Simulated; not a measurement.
# Ge2Ti2Gd2DyPd3B, BLYP: a self-consistent calculation at fixed positions

Program: an electronic-structure code (development build), plane waves with its own PAW datasets. The cell is a stack of two films. It was generated, and needn't be a real material.

## Input

Lengths are in Å, energies in eV and positions fractional. Keys for the starting density, mixing and convergence are left out.

```yaml
crystal:
  lattice:
    - [4.195662, 0.06696, 0.011057]
    - [0.06696, 4.087603, 0.037857]
    - [0.034077, 0.116669, 11.9615]
  atoms:
    - { symbol: Ge, position: [0.489491, 0.90469, 0.367551] }
    - { symbol: Ge, position: [0.030103, 0.440212, 0.062866] }
    - { symbol: Ti, position: [0.033008, 0.905776, 0.530624], spin: 1.0 }
    - { symbol: Ti, position: [0.522989, 0.451926, 0.51543], spin: 1.0 }
    - { symbol: Gd, position: [0.530064, 0.912508, 0.13857], spin: 7.0 }
    - { symbol: Gd, position: [0.059238, 0.422268, 0.326457], spin: 7.0 }
    - { symbol: Dy, position: [0.684117, 0.444333, 0.888413], spin: 5.0 }
    - { symbol: Pd, position: [0.204825, 0.44214, 0.713047], spin: 1.0 }
    - { symbol: Pd, position: [0.207512, 0.950938, 0.894067], spin: 1.0 }
    - { symbol: Pd, position: [0.688005, 0.942006, 0.71779], spin: 1.0 }
    - { symbol: B, position: [0.183051, 0.920126, 0.717967] }
kpoints:
  mp_grid: { grid: [4, 5, 2], shift: [0.0, 0.5, 0.5] }
magnetization:
  spin_polarized: true
scf:
  occupations: { method: fermi_dirac }
hamiltonian:
  pseudopotentials: { kind: paw }
  xc: blyp
basis:
  ecutwfc: 420
```

## Result

- Free energy: -64079.3236 eV per cell, -5825.3931 eV per atom (its zero depends on the PAW datasets)
- Energy extrapolated to zero smearing: -64079.0984 eV per cell
- Valence electrons: 165
- k-points at the start of the run: 20
- Spin: collinear
- Total spin moment of the cell: about 19.2 μB

Electrons near each atom are the smooth valence density's integral over a sphere (radii in Å: Ge 1.40, Ti 1.40, Gd 1.40, Dy 1.40, Pd 1.40, B 1.15). The spheres may overlap, only waves up to 11 Å⁻¹ are summed, and the values aren't ionic charges. The spin moments are the program's own, from other spheres that don't overlap.

| Atom | Electrons | Spin moment, μB |
|---|---|---|
| Ge 1 | 13.36 | -0.02 |
| Ge 2 | 13.14 | -0.02 |
| Ti 3 | 10.94 | -0.07 |
| Ti 4 | 10.90 | 0.06 |
| Gd 5 | 15.80 | 6.95 |
| Gd 6 | 15.90 | 6.99 |
| Dy 7 | 18.04 | 4.62 |
| Pd 8 | 17.69 | 0.00 |
| Pd 9 | 17.46 | 0.00 |
| Pd 10 | 17.62 | 0.00 |
| B 11 | 3.35 | 0.00 |

Long-wave Fourier components of the smooth valence density, as its integral over the cell times exp(-iG·r), in electrons:

| h k l | d, Å | Re | Im |
|---|---|---|---|
| 0 0 1 | 11.960 | 4.04 | 19.7 |
| 0 0 2 | 5.980 | -8.37 | 13.4 |
| 1 0 0 | 4.194 | -3.85 | -7.98 |
| 0 1 0 | 4.085 | -1.85 | 5.33 |
| 0 0 3 | 3.987 | 3.62 | -12.8 |
| 1 0 1 | 3.964 | 0.70 | 5.19 |
| 1 0 -1 | 3.951 | 4.49 | 1.87 |
| 0 1 1 | 3.889 | -0.76 | -3.53 |
| 0 1 -1 | 3.844 | -4.59 | -4.13 |
| 1 0 2 | 3.442 | 6.74 | -0.30 |
| 1 0 -2 | 3.426 | 1.42 | 2.31 |
| 0 1 2 | 3.403 | -1.90 | -4.44 |
| 0 1 -2 | 3.344 | -9.64 | 4.12 |
| 0 0 4 | 2.990 | -17.3 | 2.62 |

This state isn't known to be the ground state. An open f shell has many self-consistent states, and a run often ends in a higher one.
